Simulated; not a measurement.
# Pb2I2F2, PBE: a self-consistent calculation at fixed positions

Program: an electronic-structure code (development build), plane waves with its own PAW datasets. The cell is strained, with displaced atoms. It was generated, and needn't be a real material.

## Input

Lengths are in Å, energies in eV and positions fractional. Keys for the starting density, mixing and convergence are left out.

```yaml
crystal:
  lattice:
    - [4.233042, -0.071608, -0.006153]
    - [-0.071608, 4.275217, -0.023697]
    - [-0.012779, -0.049212, 8.814139]
  atoms:
    - { symbol: Pb, position: [0.257434, 0.212611, 0.151976] }
    - { symbol: Pb, position: [0.7348, 0.780648, 0.844049] }
    - { symbol: I, position: [0.273591, 0.267555, 0.649807] }
    - { symbol: I, position: [0.748391, 0.764071, 0.33741] }
    - { symbol: F, position: [0.741666, 0.273399, 0.011509] }
    - { symbol: F, position: [0.225039, 0.742581, 0.001164] }
kpoints:
  mp_grid: { grid: [4, 4, 2], shift: [0.5, 0.0, 0.5] }
magnetization:
  spin_polarized: false
scf:
  occupations: { method: fermi_dirac }
  lower_state_search: "off"
hamiltonian:
  pseudopotentials: { kind: paw }
  xc: pbe
basis:
  ecutwfc: 420
```

## Result

- Free energy: -40458.5421 eV per cell, -6743.0904 eV per atom (its zero depends on the PAW datasets)
- Energy extrapolated to zero smearing: -40458.5421 eV per cell
- Valence electrons: 76
- k-points at the start of the run: 16
- Spin: not polarised

Electrons near each atom are the smooth valence density's integral over a sphere (radii in Å: Pb 1.40, I 1.40, F 0.96). The spheres may overlap, only waves up to 11 Å⁻¹ are summed, and the values aren't ionic charges.

| Atom | Electrons |
|---|---|
| Pb 1 | 11.79 |
| Pb 2 | 11.74 |
| I 3 | 15.07 |
| I 4 | 15.10 |
| F 5 | 6.68 |
| F 6 | 6.68 |

Long-wave Fourier components of the smooth valence density, as its integral over the cell times exp(-iG·r), in electrons:

| h k l | d, Å | Re | Im |
|---|---|---|---|
| 0 0 1 | 8.814 | 10.4 | -1.10 |
| 0 0 2 | 4.407 | -4.67 | -1.99 |
| 0 1 0 | 4.273 | 2.65 | 0.17 |
| 1 0 0 | 4.231 | -2.76 | 0.18 |
| 0 1 -1 | 3.862 | -3.82 | 2.94 |
| 0 1 1 | 3.828 | 6.25 | -1.50 |
| 1 0 -1 | 3.819 | -4.47 | 2.27 |
| 1 0 1 | 3.810 | 6.53 | -1.15 |
| 0 1 -2 | 3.085 | 31.3 | -3.50 |
| 1 -1 0 | 3.059 | 24.1 | -1.03 |
| 1 0 -2 | 3.057 | 33.7 | -2.92 |
| 0 1 2 | 3.051 | -35.6 | -0.06 |
| 1 0 2 | 3.047 | -30.6 | -0.83 |
| 1 1 0 | 2.957 | -23.3 | 3.27 |

This state isn't known to be the ground state.
